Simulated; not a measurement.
# GdAu2In, PBEsol: a self-consistent calculation at fixed positions

Program: an electronic-structure code (development build), plane waves with its own PAW datasets. The cell is a known structure type with other elements put in, at an estimated volume. It was generated, and needn't be a real material.

## Input

Lengths are in Å, energies in eV and positions fractional. Keys for the starting density, mixing and convergence are left out.

```yaml
crystal:
  lattice:
    - [0.0, 3.484473, 3.484473]
    - [3.484473, 0.0, 3.484473]
    - [3.484473, 3.484473, 0.0]
  atoms:
    - { symbol: Gd, position: [0.5, 0.5, 0.5] }
    - { symbol: Au, position: [0.25, 0.25, 0.25] }
    - { symbol: Au, position: [0.75, 0.75, 0.75] }
    - { symbol: In, position: [0.0, 0.0, 0.0] }
kpoints:
  mp_grid: { grid: [5, 5, 5], shift: [0.0, 0.0, 0.0] }
magnetization:
  spin_polarized: false
scf:
  occupations: { method: fermi_dirac }
  lower_state_search: "off"
hamiltonian:
  pseudopotentials: { kind: paw }
  xc: pbesol
basis:
  ecutwfc: 420
```

## Result

- Free energy: -40763.3882 eV per cell, -10190.8470 eV per atom (its zero depends on the PAW datasets)
- Energy extrapolated to zero smearing: -40762.9424 eV per cell
- Valence electrons: 69
- k-points at the start of the run: 10
- Spin: not polarised

Electrons near each atom are the smooth valence density's integral over a sphere (radii in Å: Gd 1.40, Au 1.40, In 1.40). The spheres may overlap, only waves up to 11 Å⁻¹ are summed, and the values aren't ionic charges.

| Atom | Electrons |
|---|---|
| Gd 1 | 15.90 |
| Au 2 | 17.87 |
| Au 3 | 17.87 |
| In 4 | 11.45 |

Long-wave Fourier components of the smooth valence density, as its integral over the cell times exp(-iG·r), in electrons:

| h k l | d, Å | Re | Im |
|---|---|---|---|
| 0 1 0 | 4.024 | -3.60 | 0.00 |
| 1 0 0 | 4.024 | -3.60 | 0.00 |
| 0 0 1 | 4.024 | -3.60 | 0.00 |
| 1 1 1 | 4.024 | -3.60 | 0.00 |
| 1 1 0 | 3.485 | -6.06 | 0.00 |
| 0 1 1 | 3.485 | -6.06 | 0.00 |
| 1 0 1 | 3.485 | -6.06 | 0.00 |
| 0 1 -1 | 2.464 | 33.8 | 0.00 |
| 1 0 -1 | 2.464 | 33.8 | 0.00 |
| 1 2 1 | 2.464 | 33.8 | 0.00 |
| 1 -1 0 | 2.464 | 33.8 | 0.00 |
| 2 1 1 | 2.464 | 33.8 | 0.00 |
| 1 1 2 | 2.464 | 33.8 | 0.00 |
| 0 2 1 | 2.101 | -2.04 | 0.00 |

This state isn't known to be the ground state.
